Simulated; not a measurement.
# Pr3InN, PBE: a self-consistent calculation at fixed positions

Program: an electronic-structure code (development build), plane waves with its own PAW datasets. The cell matches entry 1533890 of the Crystallography Open Database, at 1.032 times its volume per atom.

## Input

Lengths are in Å, energies in eV and positions fractional. Keys for the starting density, mixing and convergence are left out.

```yaml
crystal:
  lattice:
    - [5.06263, 0.0, 0.0]
    - [0.0, 5.06263, 0.0]
    - [0.0, 0.0, 5.06263]
  atoms:
    - { symbol: Pr, position: [0.5, 0.5, 0.0] }
    - { symbol: Pr, position: [0.0, 0.5, 0.5] }
    - { symbol: Pr, position: [0.5, 0.0, 0.5] }
    - { symbol: In, position: [0.0, 0.0, 0.0] }
    - { symbol: "N", position: [0.5, 0.5, 0.5] }
kpoints:
  mp_grid: { grid: [4, 4, 4], shift: [0.5, 0.5, 0.5] }
magnetization:
  spin_polarized: false
scf:
  occupations: { method: fermi_dirac }
  lower_state_search: "off"
hamiltonian:
  pseudopotentials: { kind: paw }
  xc: pbe
basis:
  ecutwfc: 420
```

## Result

- Free energy: -26788.2376 eV per cell, -5357.6475 eV per atom (its zero depends on the PAW datasets)
- Energy extrapolated to zero smearing: -26787.6432 eV per cell
- Valence electrons: 57
- k-points at the start of the run: 4
- Spin: not polarised

Electrons near each atom are the smooth valence density's integral over a sphere (radii in Å: Pr 1.40, In 1.40, N 1.02). The spheres may overlap, only waves up to 11 Å⁻¹ are summed, and the values aren't ionic charges.

| Atom | Electrons |
|---|---|
| Pr 1 | 10.45 |
| Pr 2 | 10.45 |
| Pr 3 | 10.45 |
| In 4 | 11.46 |
| N 5 | 4.76 |

Long-wave Fourier components of the smooth valence density, as its integral over the cell times exp(-iG·r), in electrons:

| h k l | d, Å | Re | Im |
|---|---|---|---|
| 0 0 1 | 5.063 | -3.21 | 0.00 |
| 0 1 0 | 5.063 | -3.21 | 0.00 |
| 1 0 0 | 5.063 | -3.21 | 0.00 |
| 0 1 1 | 3.580 | 5.70 | 0.00 |
| 0 1 -1 | 3.580 | 5.70 | 0.00 |
| 1 0 1 | 3.580 | 5.70 | 0.00 |
| 1 0 -1 | 3.580 | 5.70 | 0.00 |
| 1 1 0 | 3.580 | 5.70 | 0.00 |
| 1 -1 0 | 3.580 | 5.70 | 0.00 |
| 1 1 1 | 2.923 | 20.1 | 0.00 |
| 1 1 -1 | 2.923 | 20.1 | 0.00 |
| 1 -1 1 | 2.923 | 20.1 | 0.00 |
| 1 -1 -1 | 2.923 | 20.1 | 0.00 |
| 0 0 2 | 2.531 | 22.0 | 0.00 |

This state isn't known to be the ground state.
